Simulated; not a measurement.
# RuBr2, r2SCAN: a self-consistent calculation at fixed positions

Program: an electronic-structure code (development build), plane waves with its own PAW datasets. The cell is a known structure type with other elements put in, then strained and with its atoms displaced. It was generated, and needn't be a real material.

## Input

Lengths are in Å, energies in eV and positions fractional. Keys for the starting density, mixing and convergence are left out.

```yaml
crystal:
  lattice:
    - [3.704889, 0.018308, -0.048356]
    - [-1.836589, 3.250552, 0.082793]
    - [-0.079451, 0.111206, 6.268041]
  atoms:
    - { symbol: Ru, position: [0.008195, 0.023627, 0.999961] }
    - { symbol: Br, position: [0.348083, 0.646815, 0.24611] }
    - { symbol: Br, position: [0.655679, 0.342593, 0.759655] }
kpoints:
  mp_grid: { grid: [6, 6, 3], shift: [0.5, 0.5, 0.0] }
magnetization:
  spin_polarized: false
scf:
  occupations: { method: fermi_dirac, width: 0.0116 }
  lower_state_search: "off"
hamiltonian:
  pseudopotentials: { kind: paw }
  xc: r2scan
basis:
  ecutwfc: 500
```

## Result

- Free energy: -11476.9060 eV per cell, -3825.6353 eV per atom (its zero depends on the PAW datasets)
- Energy extrapolated to zero smearing: -11476.9060 eV per cell
- Valence electrons: 30
- k-points at the start of the run: 54
- Spin: not polarised

Electrons near each atom are the smooth valence density's integral over a sphere (radii in Å: Ru 1.40, Br 1.40). The spheres may overlap, only waves up to 11 Å⁻¹ are summed, and the values aren't ionic charges.

| Atom | Electrons |
|---|---|
| Ru 1 | 14.87 |
| Br 2 | 6.11 |
| Br 3 | 6.12 |

Long-wave Fourier components of the smooth valence density, as its integral over the cell times exp(-iG·r), in electrons:

| h k l | d, Å | Re | Im |
|---|---|---|---|
| 0 0 1 | 6.263 | 14.5 | -0.01 |
| 0 1 0 | 3.258 | 6.47 | -1.66 |
| 1 0 0 | 3.235 | 6.61 | -0.49 |
| 1 -1 0 | 3.206 | 7.97 | 1.09 |
| 0 0 2 | 3.132 | 3.99 | 0.23 |
| 0 1 1 | 2.934 | 13.6 | -1.33 |
| 1 -1 -1 | 2.901 | 4.26 | 1.06 |
| 1 0 -1 | 2.880 | 13.4 | -0.46 |
| 1 0 1 | 2.868 | 4.86 | -0.35 |
| 0 1 -1 | 2.849 | 4.79 | -1.62 |
| 1 -1 1 | 2.808 | 13.5 | 0.61 |
| 0 1 2 | 2.299 | 8.87 | -1.08 |
| 1 -1 -2 | 2.287 | 7.83 | 0.69 |
| 1 0 -2 | 2.256 | 8.58 | -0.33 |

This state isn't known to be the ground state.
